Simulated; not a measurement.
# EuKS2, PBE with spin-orbit coupling: a self-consistent calculation at fixed positions

Program: an electronic-structure code (development build), plane waves with its own PAW datasets. The cell is strained, with displaced atoms. It was generated, and needn't be a real material.

## Input

Lengths are in Å, energies in eV and positions fractional. Keys for the starting density, mixing and convergence are left out.

```yaml
crystal:
  lattice:
    - [4.1216, -0.034545, -0.028397]
    - [-2.090717, 3.635194, -0.032742]
    - [-2.121175, 1.127042, 7.322848]
  atoms:
    - { symbol: Eu, position: [0.467762, 0.461223, 0.512287], spin: 7, spin_axis: [0.99994, -0.00838, -0.00689] }
    - { symbol: K, position: [0.097326, 0.001545, 0.032347] }
    - { symbol: S, position: [0.179491, 0.828465, 0.685484] }
    - { symbol: S, position: [0.836826, 0.358581, 0.322324] }
kpoints:
  mp_grid: { grid: [5, 5, 3], shift: [0.5, 0.5, 0.5] }
magnetization:
  noncollinear: true
  spin_orbit: true
scf:
  occupations: { method: fermi_dirac, width: 0.1226 }
hamiltonian:
  pseudopotentials: { kind: paw_fr }
  xc: pbe
basis:
  ecutwfc: 420
```

## Result

- Free energy: -12123.2119 eV per cell, -3030.8030 eV per atom (its zero depends on the PAW datasets)
- Energy extrapolated to zero smearing: -12123.1147 eV per cell
- Valence electrons: 38
- k-points at the start of the run: 75
- Spin: spinor wavefunctions
- Total spin moment of the cell: about (0.8, -0.2, -5.9) μB

Electrons near each atom are the smooth valence density's integral over a sphere (radii in Å: Eu 1.40, K 1.40, S 1.32). The spheres may overlap, only waves up to 11 Å⁻¹ are summed, and the values aren't ionic charges. The spin moments are the program's own, under a smooth weight round each atom that overlaps its neighbours', so an atom can show some of a neighbour's spin and they needn't add up to the total.

| Atom | Electrons | Spin moment (x, y, z), μB |
|---|---|---|
| Eu 1 | 14.93 | 0.81, -0.18, -5.84 |
| K 2 | 7.85 | 0.00, 0.00, 0.00 |
| S 3 | 5.44 | -0.01, 0.00, 0.08 |
| S 4 | 5.46 | -0.01, 0.00, 0.08 |

Long-wave Fourier components of the smooth valence density, as its integral over the cell times exp(-iG·r), in electrons:

| h k l | d, Å | Re | Im |
|---|---|---|---|
| 0 0 1 | 7.322 | -11.8 | -0.32 |
| 0 0 2 | 3.661 | 11.8 | -3.82 |
| 0 1 0 | 3.584 | -5.45 | -2.39 |
| 1 -1 -1 | 3.559 | -5.48 | -2.54 |
| 1 0 0 | 3.495 | -2.67 | -5.65 |
| 1 -1 0 | 3.428 | 10.1 | -6.79 |
| 0 1 1 | 3.409 | 11.4 | 3.91 |
| 1 0 -1 | 3.407 | 8.85 | 0.90 |
| 0 1 -1 | 3.058 | 18.8 | 1.21 |
| 1 -1 -2 | 3.014 | 18.7 | 2.82 |
| 1 0 1 | 2.951 | 16.0 | -2.68 |
| 1 0 -2 | 2.798 | -2.15 | -4.16 |
| 1 -1 1 | 2.789 | -2.67 | -0.61 |
| 0 1 2 | 2.757 | -1.66 | -4.93 |

This state isn't known to be the ground state.
